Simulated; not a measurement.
# Na4Tl4, a composed functional: a self-consistent calculation at fixed positions

Program: an electronic-structure code (development build), plane waves with its own PAW datasets. The cell is strained, with displaced atoms. It was generated, and needn't be a real material.

## Input

Lengths are in Å, energies in eV and positions fractional. Keys for the starting density, mixing and convergence are left out.

```yaml
crystal:
  lattice:
    - [-3.728192, -0.009959, 3.682373]
    - [3.786613, 0.000657, 3.740795]
    - [0.010616, 7.171468, -0.009302]
  atoms:
    - { symbol: Na, position: [0.98963, 0.289038, 0.123388] }
    - { symbol: Na, position: [0.514376, 0.728523, 0.624628] }
    - { symbol: Na, position: [0.970158, 0.774434, 0.864291] }
    - { symbol: Na, position: [0.457435, 0.241905, 0.333378] }
    - { symbol: Tl, position: [0.039162, 0.775544, 0.36247] }
    - { symbol: Tl, position: [0.497342, 0.243469, 0.883132] }
    - { symbol: Tl, position: [0.008551, 0.260359, 0.646311] }
    - { symbol: Tl, position: [0.496776, 0.730554, 0.103544] }
kpoints:
  mp_grid: { grid: [4, 4, 3], shift: [0.5, 0.5, 0.0] }
magnetization:
  spin_polarized: false
scf:
  occupations: { method: fermi_dirac }
  lower_state_search: "off"
hamiltonian:
  pseudopotentials: { kind: paw }
  xc:
    exchange: { pbe: { weight: 1.0, kappa: 0.618, mu: 0.1386 } }
    correlation: pbesol
basis:
  ecutwfc: 420
```

## Result

- Free energy: -51184.5801 eV per cell, -6398.0725 eV per atom (its zero depends on the PAW datasets)
- Energy extrapolated to zero smearing: -51184.5430 eV per cell
- Valence electrons: 88
- k-points at the start of the run: 24
- Spin: not polarised

Electrons near each atom are the smooth valence density's integral over a sphere (radii in Å: Na 1.40, Tl 1.40). The spheres may overlap, only waves up to 11 Å⁻¹ are summed, and the values aren't ionic charges.

| Atom | Electrons |
|---|---|
| Na 1 | 8.33 |
| Na 2 | 8.29 |
| Na 3 | 8.34 |
| Na 4 | 8.31 |
| Tl 5 | 11.31 |
| Tl 6 | 11.35 |
| Tl 7 | 11.31 |
| Tl 8 | 11.35 |

Long-wave Fourier components of the smooth valence density, as its integral over the cell times exp(-iG·r), in electrons:

| h k l | d, Å | Re | Im |
|---|---|---|---|
| 0 0 1 | 7.171 | 4.58 | 0.23 |
| 0 1 0 | 5.322 | -1.23 | -0.08 |
| 1 0 0 | 5.240 | -0.13 | -2.84 |
| 0 1 1 | 4.274 | 2.69 | -1.30 |
| 0 1 -1 | 4.274 | -5.16 | -2.15 |
| 1 0 -1 | 4.239 | -2.51 | 2.07 |
| 1 0 1 | 4.223 | -10.9 | 4.51 |
| 1 -1 0 | 3.757 | 3.20 | 0.04 |
| 1 1 0 | 3.711 | -0.42 | -0.80 |
| 0 0 2 | 3.586 | -4.73 | -0.57 |
| 1 -1 -1 | 3.332 | 2.38 | -3.13 |
| 1 -1 1 | 3.324 | -4.09 | 2.53 |
| 1 1 -1 | 3.300 | -3.30 | 2.15 |
| 1 1 1 | 3.293 | 1.21 | -0.16 |

This state isn't known to be the ground state.
